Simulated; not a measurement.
# RbN2F7Cr, r2SCAN +U: a self-consistent calculation at fixed positions

Program: an electronic-structure code (development build), plane waves with its own PAW datasets. The cell is a crystal's, with a point defect. It was generated, and needn't be a real material.

## Input

Lengths are in Å, energies in eV and positions fractional. Keys for the starting density, mixing and convergence are left out.

```yaml
crystal:
  lattice:
    - [6.143099, -0.075119, 0.028184]
    - [-0.048526, 4.000727, 0.042996]
    - [-2.623908, 0.091392, 5.783445]
  atoms:
    - { symbol: Rb, position: [0.504602, 0.499697, 0.001588] }
    - { symbol: "N", position: [0.19719, 0.978172, 0.311465] }
    - { symbol: "N", position: [0.788141, 0.024766, 0.673559] }
    - { symbol: F, position: [0.539452, 0.013667, 0.333519] }
    - { symbol: F, position: [0.486769, 0.993809, 0.675226] }
    - { symbol: F, position: [0.170457, 0.998284, 0.946289] }
    - { symbol: F, position: [0.839016, 0.980169, 0.048723] }
    - { symbol: F, position: [0.217821, 0.489512, 0.300854] }
    - { symbol: F, position: [0.807024, 0.538402, 0.716969] }
    - { symbol: F, position: [0.991544, 0.889651, 0.503375] }
    - { symbol: Cr, position: [0.975017, 0.468615, 0.569351] }
kpoints:
  mp_grid: { grid: [3, 5, 3], shift: [0.5, 0.0, 0.5] }
magnetization:
  spin_polarized: false
scf:
  occupations: { method: fermi_dirac }
  lower_state_search: "off"
hamiltonian:
  pseudopotentials: { kind: paw }
  xc: r2scan
  hubbard: { projectors: atomic, sites: [{ species: Cr, l: d, u_eff: 4.96 }] }
basis:
  ecutwfc: 500
```

## Result

- Free energy: -13074.7663 eV per cell, -1188.6151 eV per atom (its zero depends on the PAW datasets)
- Energy extrapolated to zero smearing: -13074.6854 eV per cell
- Valence electrons: 82
- k-points at the start of the run: 23
- Spin: not polarised

Electrons near each atom are the smooth valence density's integral over a sphere (radii in Å: Rb 1.40, N 1.02, F 0.96, Cr 1.40). The spheres may overlap, only waves up to 11 Å⁻¹ are summed, and the values aren't ionic charges.

| Atom | Electrons |
|---|---|
| Rb 1 | 7.50 |
| N 2 | 3.92 |
| N 3 | 4.09 |
| F 4 | 6.54 |
| F 5 | 6.55 |
| F 6 | 6.58 |
| F 7 | 6.55 |
| F 8 | 6.53 |
| F 9 | 6.75 |
| F 10 | 6.78 |
| Cr 11 | 14.16 |

Eigenvalues of the Hubbard occupation matrices (for one spin):

- Cr 11 3d: 0.11 0.12 0.33 0.90 0.98

Long-wave Fourier components of the smooth valence density, as its integral over the cell times exp(-iG·r), in electrons:

| h k l | d, Å | Re | Im |
|---|---|---|---|
| 0 0 1 | 5.794 | -11.0 | 5.49 |
| 1 0 0 | 5.606 | 11.1 | 3.11 |
| 1 0 -1 | 5.238 | 1.49 | -7.56 |
| 0 1 0 | 3.999 | 8.34 | 3.33 |
| 1 0 1 | 3.395 | -22.1 | 2.75 |
| 0 1 1 | 3.324 | 4.68 | -4.80 |
| 1 -1 0 | 3.277 | -6.02 | -3.09 |
| 0 1 -1 | 3.259 | 5.77 | 2.45 |
| 1 1 0 | 3.235 | -8.00 | 2.64 |
| 1 -1 -1 | 3.228 | 10.9 | 5.83 |
| 1 0 -2 | 3.152 | -1.62 | 8.59 |
| 1 1 -1 | 3.131 | 7.11 | 3.40 |
| 2 0 -1 | 3.061 | -4.71 | -7.10 |
| 0 0 2 | 2.897 | 5.16 | -5.99 |

This state isn't known to be the ground state.
